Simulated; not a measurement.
# K2S8Dy2Si2, a composed functional: a self-consistent calculation at fixed positions

Program: an electronic-structure code (development build), plane waves with its own PAW datasets. The cell is a slab in vacuum. It was generated, and needn't be a real material.

## Input

Lengths are in Å, energies in eV and positions fractional. Keys for the starting density, mixing and convergence are left out.

```yaml
crystal:
  lattice:
    - [6.66082, 0.0, 0.0]
    - [-0.012781, 6.694919, 0.0]
    - [0.0, 0.0, 24.41405427]
  atoms:
    - { symbol: K, position: [0.340344, 0.256101, 0.65183988] }
    - { symbol: K, position: [0.236821, 0.738037, 0.34816012] }
    - { symbol: S, position: [0.874365, 0.992918, 0.40712029] }
    - { symbol: S, position: [0.699577, 0.500062, 0.57886916] }
    - { symbol: S, position: [0.691446, 0.997193, 0.57283712] }
    - { symbol: S, position: [0.859049, 0.495354, 0.41151175] }
    - { symbol: Dy, position: [0.581499, 0.248388, 0.47950687] }
    - { symbol: Dy, position: [0.033436, 0.761423, 0.51409375] }
    - { symbol: Si, position: [0.101378, 0.254558, 0.43173387] }
    - { symbol: Si, position: [0.507428, 0.736532, 0.56614359] }
    - { symbol: S, position: [0.344, 0.2331, 0.37849364] }
    - { symbol: S, position: [0.255608, 0.723714, 0.60976128] }
    - { symbol: S, position: [0.167354, 0.248891, 0.5109569] }
    - { symbol: S, position: [0.424572, 0.782762, 0.47540472] }
kpoints:
  mp_grid: { grid: [3, 3, 1], shift: [0.0, 0.0, 0.0] }
magnetization:
  spin_polarized: false
scf:
  occupations: { method: fermi_dirac }
hamiltonian:
  pseudopotentials: { kind: paw }
  xc: { exchange: r2scan, correlation: pbe }
efield:
  axis: 3
  dipole_correction: true
basis:
  ecutwfc: 500
```

## Result

- Free energy: -32853.5424 eV per cell, -2346.6816 eV per atom (its zero depends on the PAW datasets)
- Energy extrapolated to zero smearing: -32853.2408 eV per cell
- Valence electrons: 114
- k-points at the start of the run: 5
- Spin: not polarised

Electrons near each atom are the smooth valence density's integral over a sphere (radii in Å: K 1.40, S 1.32, Dy 1.40, Si 1.40). The spheres may overlap, only waves up to 11 Å⁻¹ are summed, and the values aren't ionic charges.

| Atom | Electrons |
|---|---|
| K 1 | 7.78 |
| K 2 | 7.79 |
| S 3 | 5.22 |
| S 4 | 5.48 |
| S 5 | 5.45 |
| S 6 | 5.25 |
| Dy 7 | 17.55 |
| Dy 8 | 17.56 |
| Si 9 | 3.95 |
| Si 10 | 4.23 |
| S 11 | 5.45 |
| S 12 | 5.58 |
| S 13 | 5.56 |
| S 14 | 5.36 |

Long-wave Fourier components of the smooth valence density, as its integral over the cell times exp(-iG·r), in electrons:

| h k l | d, Å | Re | Im |
|---|---|---|---|
| 0 0 1 | 24.414 | -98.2 | -2.68 |
| 0 0 2 | 12.207 | 60.9 | 3.72 |
| 0 0 3 | 8.138 | -25.0 | -2.71 |
| 0 1 0 | 6.695 | 1.09 | 0.03 |
| 1 0 0 | 6.661 | -3.87 | -9.37 |
| 0 1 1 | 6.457 | -1.35 | -1.46 |
| 0 1 -1 | 6.457 | -1.64 | 0.84 |
| 1 0 1 | 6.426 | 1.73 | -1.69 |
| 1 0 -1 | 6.426 | 2.55 | 8.40 |
| 0 0 4 | 6.104 | 7.70 | 0.69 |
| 0 1 2 | 5.870 | 7.76 | 2.55 |
| 0 1 -2 | 5.870 | -2.97 | -0.82 |
| 1 0 2 | 5.847 | 1.52 | 14.6 |
| 1 0 -2 | 5.847 | 1.52 | 3.09 |

This state isn't known to be the ground state.
